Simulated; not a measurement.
# TiNaS2, a composed functional: a self-consistent calculation at fixed positions

Program: an electronic-structure code (development build), plane waves with its own PAW datasets. The cell matches entry 1538532 of the Crystallography Open Database, at 0.985 times its volume per atom.

## Input

Lengths are in Å, energies in eV and positions fractional. Keys for the starting density, mixing and convergence are left out.

```yaml
crystal:
  lattice:
    - [1.725602, 2.988828, 0.0]
    - [-1.725602, 2.988828, 0.0]
    - [-1.725602, 0.996273, 6.824807]
  atoms:
    - { symbol: Ti, position: [0.0, 0.0, 0.0], spin: 1.0 }
    - { symbol: Na, position: [0.5, 0.0, 0.5], spin: 0.0 }
    - { symbol: S, position: [0.274, 0.452, 0.822], spin: 0.0 }
    - { symbol: S, position: [0.726, 0.548, 0.178], spin: 0.0 }
kpoints:
  mp_grid: { grid: [6, 6, 3], shift: [0, 0, 0] }
magnetization:
  spin_polarized: true
scf:
  occupations: { method: fermi_dirac }
hamiltonian:
  pseudopotentials: { kind: paw }
  xc: { exchange: pbesol, correlation: pbesol, exx: { coeff: 0.271 } }
basis:
  ecutwfc: 420
```

## Result

- Free energy: -5748.5300 eV per cell, -1437.1325 eV per atom (its zero depends on the PAW datasets)
- Energy extrapolated to zero smearing: -5748.5300 eV per cell
- Valence electrons: 33
- k-points at the start of the run: 34
- Spin: collinear
- Total spin moment of the cell: about 1.0 μB

Electrons near each atom are the smooth valence density's integral over a sphere (radii in Å: Ti 1.40, Na 1.40, S 1.32). The spheres may overlap, only waves up to 11 Å⁻¹ are summed, and the values aren't ionic charges. The spin moments are the program's own, from other spheres that don't overlap.

| Atom | Electrons | Spin moment, μB |
|---|---|---|
| Ti 1 | 11.47 | 0.70 |
| Na 2 | 8.25 | 0.01 |
| S 3 | 5.64 | 0.00 |
| S 4 | 5.64 | 0.00 |

Long-wave Fourier components of the smooth valence density, as its integral over the cell times exp(-iG·r), in electrons:

| h k l | d, Å | Re | Im |
|---|---|---|---|
| 0 0 1 | 6.825 | 6.94 | 0.00 |
| 0 0 2 | 3.412 | 10.8 | 0.00 |
| 1 0 0 | 2.958 | -0.17 | 0.00 |
| 0 1 1 | 2.958 | -0.17 | 0.00 |
| 1 1 0 | 2.958 | -0.17 | 0.00 |
| 0 1 0 | 2.869 | 8.82 | 0.00 |
| 1 0 -1 | 2.869 | 8.82 | 0.00 |
| 1 1 1 | 2.869 | 8.82 | 0.00 |
| 1 0 1 | 2.581 | 15.9 | 0.00 |
| 0 1 2 | 2.581 | 15.9 | 0.00 |
| 1 1 -1 | 2.581 | 15.9 | 0.00 |
| 0 1 -1 | 2.414 | -2.34 | 0.00 |
| 1 0 -2 | 2.414 | -2.34 | 0.00 |
| 1 1 2 | 2.414 | -2.34 | 0.00 |

This state isn't known to be the ground state.
